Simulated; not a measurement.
# SmH2, PBE: a self-consistent calculation at fixed positions

Program: an electronic-structure code (development build), plane waves with its own PAW datasets. The system is an isolated atom, molecule or cluster in a periodic box.

## Input

Lengths are in Å, energies in eV and positions fractional. Keys for the starting density, mixing and convergence are left out.

```yaml
crystal:
  lattice:
    - [11.718305, 0.0, 0.0]
    - [0.0, 11.111194, 0.0]
    - [0.0, 0.0, 10.023939]
  atoms:
    - { symbol: Sm, position: [0.498344161, 0.498814769, 0.499117521], spin: 5 }
    - { symbol: H, position: [0.355637501, 0.375069405, 0.415751618] }
    - { symbol: H, position: [0.644362499, 0.624930595, 0.584248382] }
kpoints:
  mp_grid: { grid: [1, 1, 1], shift: [0.0, 0.0, 0.0] }
magnetization:
  spin_polarized: true
scf:
  occupations: { method: gaussian, width: 0.0733 }
hamiltonian:
  pseudopotentials: { kind: paw }
  xc: pbe
basis:
  ecutwfc: 420
```

## Result

- Free energy: -8273.4456 eV per cell, -2757.8152 eV per atom (its zero depends on the PAW datasets)
- Energy extrapolated to zero smearing: -8273.4301 eV per cell
- Valence electrons: 18
- k-points at the start of the run: 1
- Spin: collinear
- Total spin moment of the cell: about 6.0 μB

Electrons near each atom are the smooth valence density's integral over a sphere (radii in Å: Sm 1.40, H 0.66). The spheres may overlap, only waves up to 11 Å⁻¹ are summed, and the values aren't ionic charges. The spin moments are the program's own, from other spheres that don't overlap.

| Atom | Electrons | Spin moment, μB |
|---|---|---|
| Sm 1 | 13.71 | 5.71 |
| H 2 | 0.60 | -0.03 |
| H 3 | 0.59 | -0.03 |

Long-wave Fourier components of the smooth valence density, as its integral over the cell times exp(-iG·r), in electrons:

| h k l | d, Å | Re | Im |
|---|---|---|---|
| 1 0 0 | 11.718 | -16.1 | -0.15 |
| 0 1 0 | 11.111 | -16.3 | -0.10 |
| 0 0 1 | 10.024 | -16.6 | -0.08 |
| 1 1 0 | 8.063 | 13.3 | 0.24 |
| 1 -1 0 | 8.063 | 16.5 | 0.04 |
| 1 0 1 | 7.617 | 13.9 | 0.21 |
| 1 0 -1 | 7.617 | 16.2 | 0.07 |
| 0 1 1 | 7.443 | 14.2 | 0.17 |
| 0 1 -1 | 7.443 | 16.2 | 0.03 |
| 1 1 1 | 6.283 | -11.3 | -0.29 |
| 1 1 -1 | 6.283 | -14.1 | -0.16 |
| 1 -1 1 | 6.283 | -15.2 | -0.11 |
| 1 -1 -1 | 6.283 | -15.5 | 0.03 |
| 2 0 0 | 5.859 | 12.2 | 0.26 |

This state isn't known to be the ground state.
